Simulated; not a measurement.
# CdIn2Te4, a composed functional: a self-consistent calculation at fixed positions

Program: an electronic-structure code (development build), plane waves with its own PAW datasets. The cell is a slab in vacuum. It was generated, and needn't be a real material.

## Input

Lengths are in Å, energies in eV and positions fractional. Keys for the starting density, mixing and convergence are left out.

```yaml
crystal:
  lattice:
    - [6.202072, 0.0, 0.0]
    - [3.273032, -6.710649, 0.0]
    - [0.0, 0.0, 17.120714]
  atoms:
    - { symbol: Cd, position: [0.959816, 0.07625, 0.079947] }
    - { symbol: In, position: [0.330974, 0.316608, 0.241453] }
    - { symbol: In, position: [0.65202, 0.698671, 0.166066] }
    - { symbol: Te, position: [0.236774, 0.983121, 0.212997] }
    - { symbol: Te, position: [0.536736, 0.400475, 0.111781] }
    - { symbol: Te, position: [0.843044, 0.794971, 0.034783] }
    - { symbol: Te, position: [0.949668, 0.605596, 0.285718] }
kpoints:
  mp_grid: { grid: [3, 3, 1], shift: [0.5, 0.5, 0.0] }
magnetization:
  spin_polarized: false
scf:
  occupations: { method: fermi_dirac }
  lower_state_search: "off"
hamiltonian:
  pseudopotentials: { kind: paw }
  xc: { exchange: { b88: 0.38, rpbe: 0.62 }, correlation: lyp }
basis:
  ecutwfc: 420
```

## Result

- Free energy: -47436.2326 eV per cell, -6776.6047 eV per atom (its zero depends on the PAW datasets)
- Energy extrapolated to zero smearing: -47436.2072 eV per cell
- Valence electrons: 110
- k-points at the start of the run: 5
- Spin: not polarised

Electrons near each atom are the smooth valence density's integral over a sphere (radii in Å: Cd 1.40, In 1.40, Te 1.40). The spheres may overlap, only waves up to 11 Å⁻¹ are summed, and the values aren't ionic charges.

| Atom | Electrons |
|---|---|
| Cd 1 | 18.78 |
| In 2 | 11.51 |
| In 3 | 11.60 |
| Te 4 | 14.19 |
| Te 5 | 14.17 |
| Te 6 | 14.15 |
| Te 7 | 14.25 |

Long-wave Fourier components of the smooth valence density, as its integral over the cell times exp(-iG·r), in electrons:

| h k l | d, Å | Re | Im |
|---|---|---|---|
| 0 0 1 | 17.121 | 51.7 | -77.2 |
| 0 0 2 | 8.560 | -18.3 | -48.5 |
| 0 1 0 | 6.711 | 3.28 | 7.80 |
| 0 1 1 | 6.248 | 15.2 | 6.45 |
| 0 1 -1 | 6.248 | 10.2 | -0.70 |
| 0 0 3 | 5.707 | -7.86 | -5.96 |
| 1 1 0 | 5.684 | -2.34 | 2.90 |
| 1 0 0 | 5.574 | 13.9 | 8.93 |
| 1 1 1 | 5.395 | 11.8 | 10.1 |
| 1 1 -1 | 5.395 | 19.1 | -4.57 |
| 1 0 1 | 5.301 | 1.86 | 12.3 |
| 1 0 -1 | 5.301 | 10.0 | 21.2 |
| 0 1 2 | 5.281 | 9.07 | -8.93 |
| 0 1 -2 | 5.281 | 17.5 | 13.1 |

This state isn't known to be the ground state.
